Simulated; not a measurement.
# Nd2Zn4, PBEsol +U: a self-consistent calculation at fixed positions

Program: an electronic-structure code (development build), plane waves with its own PAW datasets. The cell is a known structure type with other elements put in, at an estimated volume. It was generated, and needn't be a real material.

## Input

Lengths are in Å, energies in eV and positions fractional. Keys for the starting density, mixing and convergence are left out.

```yaml
crystal:
  lattice:
    - [0.0, 3.691131, 3.691131]
    - [3.691131, 0.0, 3.691131]
    - [3.691131, 3.691131, 0.0]
  atoms:
    - { symbol: Nd, position: [0.0, 0.0, 0.0] }
    - { symbol: Nd, position: [0.25, 0.25, 0.25] }
    - { symbol: Zn, position: [0.625, 0.625, 0.625] }
    - { symbol: Zn, position: [0.125, 0.625, 0.625] }
    - { symbol: Zn, position: [0.625, 0.625, 0.125] }
    - { symbol: Zn, position: [0.625, 0.125, 0.625] }
kpoints:
  mp_grid: { grid: [4, 4, 4], shift: [0.0, 0.0, 0.0] }
magnetization:
  spin_polarized: false
scf:
  occupations: { method: fermi_dirac }
hamiltonian:
  pseudopotentials: { kind: paw }
  xc: pbesol
  hubbard: { projectors: atomic, sites: [{ species: Nd, l: f, u_eff: 6.71 }] }
basis:
  ecutwfc: 420
```

## Result

- Free energy: -27587.0577 eV per cell, -4597.8430 eV per atom (its zero depends on the PAW datasets)
- Energy extrapolated to zero smearing: -27586.9671 eV per cell
- Valence electrons: 76
- k-points at the start of the run: 36 (the crystal's symmetry wasn't imposed)
- Spin: not polarised

Electrons near each atom are the smooth valence density's integral over a sphere (radii in Å: Nd 1.40, Zn 1.40). The spheres may overlap, only waves up to 11 Å⁻¹ are summed, and the values aren't ionic charges.

| Atom | Electrons |
|---|---|
| Nd 1 | 11.85 |
| Nd 2 | 11.85 |
| Zn 3 | 11.56 |
| Zn 4 | 11.58 |
| Zn 5 | 11.58 |
| Zn 6 | 11.58 |

Eigenvalues of the Hubbard occupation matrices (for one spin):

- Nd 1 4f: 0.01 0.01 0.01 0.01 0.01 0.77 0.97
- Nd 2 4f: 0.01 0.01 0.01 0.01 0.01 0.77 0.97

Long-wave Fourier components of the smooth valence density, as its integral over the cell times exp(-iG·r), in electrons:

| h k l | d, Å | Re | Im |
|---|---|---|---|
| 0 0 1 | 4.262 | -4.66 | 4.66 |
| 0 1 0 | 4.262 | -4.66 | 4.66 |
| 1 0 0 | 4.262 | -4.66 | 4.66 |
| 1 1 1 | 4.262 | -4.68 | -4.68 |
| 0 1 -1 | 2.610 | 10.8 | 0.00 |
| 1 0 -1 | 2.610 | 10.8 | 0.00 |
| 1 1 2 | 2.610 | 10.8 | 0.00 |
| 1 -1 0 | 2.610 | 10.8 | 0.00 |
| 1 2 1 | 2.610 | 10.8 | 0.00 |
| 2 1 1 | 2.610 | 10.8 | 0.00 |
| 0 1 2 | 2.226 | 13.8 | 13.8 |
| 0 2 1 | 2.226 | 13.8 | 13.8 |
| 1 0 2 | 2.226 | 13.8 | 13.8 |
| 1 1 -1 | 2.226 | 13.9 | -13.9 |

This state isn't known to be the ground state.
